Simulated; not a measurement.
# Nb, r2SCAN: a self-consistent calculation at fixed positions

Program: an electronic-structure code (development build), plane waves with its own PAW datasets. The system is an isolated atom, molecule or cluster in a periodic box.

## Input

Lengths are in Å, energies in eV and positions fractional. Keys for the starting density, mixing and convergence are left out.

```yaml
crystal:
  lattice:
    - [10.844026, 0.0, 0.0]
    - [0.0, 11.362499, 0.0]
    - [0.0, 0.0, 10.903616]
  atoms:
    - { symbol: Nb, position: [0.5, 0.5, 0.5], spin: 5.0 }
kpoints:
  mp_grid: { grid: [1, 1, 1], shift: [0.0, 0.0, 0.0] }
magnetization:
  spin_polarized: true
scf:
  occupations: { method: fermi_dirac }
hamiltonian:
  pseudopotentials: { kind: paw }
  xc: r2scan
basis:
  ecutwfc: 500
```

## Result

- Free energy: -4557.2137 eV per cell, -4557.2137 eV per atom (its zero depends on the PAW datasets)
- Energy extrapolated to zero smearing: -4557.1850 eV per cell
- Valence electrons: 13
- k-points at the start of the run: 1 (the crystal's symmetry wasn't imposed)
- Spin: collinear
- Total spin moment of the cell: about 5.0 μB

Electrons near each atom are the smooth valence density's integral over a sphere (radii in Å: Nb 1.40). The spheres may overlap, only waves up to 11 Å⁻¹ are summed, and the values aren't ionic charges. The spin moments are the program's own, from other spheres that don't overlap.

| Atom | Electrons | Spin moment, μB |
|---|---|---|
| Nb 1 | 11.11 | 5.00 |

Long-wave Fourier components of the smooth valence density, as its integral over the cell times exp(-iG·r), in electrons:

| h k l | d, Å | Re | Im |
|---|---|---|---|
| 0 1 0 | 11.363 | -12.3 | 0.00 |
| 0 0 1 | 10.904 | -12.2 | 0.00 |
| 1 0 0 | 10.844 | -12.2 | 0.00 |
| 0 1 1 | 7.867 | 11.6 | 0.00 |
| 0 1 -1 | 7.867 | 11.6 | 0.00 |
| 1 1 0 | 7.845 | 11.6 | 0.00 |
| 1 -1 0 | 7.845 | 11.6 | 0.00 |
| 1 0 1 | 7.689 | 11.5 | 0.00 |
| 1 0 -1 | 7.689 | 11.6 | 0.00 |
| 1 1 1 | 6.368 | -10.9 | 0.00 |
| 1 1 -1 | 6.368 | -11.0 | 0.00 |
| 1 -1 1 | 6.368 | -10.9 | 0.00 |
| 1 -1 -1 | 6.368 | -11.0 | 0.00 |
| 0 2 0 | 5.681 | 10.5 | 0.00 |

This state isn't known to be the ground state.
